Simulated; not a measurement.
# Er2Cl2O2, PBE0: a self-consistent calculation at fixed positions

Program: an electronic-structure code (development build), plane waves with its own PAW datasets. The cell is a known structure type with other elements put in, at an estimated volume. It was generated, and needn't be a real material.

## Input

Lengths are in Å, energies in eV and positions fractional. Keys for the starting density, mixing and convergence are left out.

```yaml
crystal:
  lattice:
    - [3.819792, 0.0, 0.0]
    - [0.0, 3.819792, 0.0]
    - [0.0, 0.0, 7.332619]
  atoms:
    - { symbol: Er, position: [0.0, 0.5, 0.1789], spin: 3.0 }
    - { symbol: Er, position: [0.5, 0.0, 0.8211], spin: -3.0 }
    - { symbol: Cl, position: [0.0, 0.5, 0.6183] }
    - { symbol: Cl, position: [0.5, 0.0, 0.3817] }
    - { symbol: O, position: [0.0, 0.0, 0.0] }
    - { symbol: O, position: [0.5, 0.5, 0.0] }
kpoints:
  mp_grid: { grid: [5, 5, 3], shift: [0, 0, 0] }
magnetization:
  spin_polarized: true
scf:
  occupations: { method: fermi_dirac, width: 0.0598 }
hamiltonian:
  pseudopotentials: { kind: paw }
  xc: pbe0
basis:
  ecutwfc: 420
```

## Result

- Free energy: -27479.1075 eV per cell, -4579.8512 eV per atom (its zero depends on the PAW datasets)
- Energy extrapolated to zero smearing: -27479.1075 eV per cell
- Valence electrons: 70
- k-points at the start of the run: 12
- Spin: collinear
- Total spin moment of the cell: about 0.0 μB

Electrons near each atom are the smooth valence density's integral over a sphere (radii in Å: Er 1.40, Cl 1.28, O 0.95). The spheres may overlap, only waves up to 11 Å⁻¹ are summed, and the values aren't ionic charges. The spin moments are the program's own, from other spheres that don't overlap.

| Atom | Electrons | Spin moment, μB |
|---|---|---|
| Er 1 | 19.71 | 2.98 |
| Er 2 | 19.71 | -2.98 |
| Cl 3 | 6.26 | 0.00 |
| Cl 4 | 6.26 | 0.00 |
| O 5 | 5.74 | 0.00 |
| O 6 | 5.74 | 0.00 |

Long-wave Fourier components of the smooth valence density, as its integral over the cell times exp(-iG·r), in electrons:

| h k l | d, Å | Re | Im |
|---|---|---|---|
| 0 0 1 | 7.333 | 19.8 | 0.00 |
| 0 0 2 | 3.666 | -8.99 | 0.00 |
| 0 1 1 | 3.388 | -0.01 | 22.1 |
| 0 1 -1 | 3.388 | 0.01 | -22.1 |
| 1 0 1 | 3.388 | 0.00 | -22.1 |
| 1 0 -1 | 3.388 | 0.00 | 22.1 |
| 1 1 0 | 2.701 | -24.2 | -0.01 |
| 1 -1 0 | 2.701 | -24.2 | 0.01 |
| 0 1 2 | 2.645 | -0.01 | 26.2 |
| 0 1 -2 | 2.645 | 0.00 | -26.2 |
| 1 0 2 | 2.645 | 0.00 | -26.2 |
| 1 0 -2 | 2.645 | 0.00 | 26.2 |
| 1 1 1 | 2.534 | 0.97 | 0.00 |
| 1 1 -1 | 2.534 | 0.99 | 0.00 |

This state isn't known to be the ground state. A hybrid can settle in a wrong state on a partly filled d or f shell, so these values are doubtful.
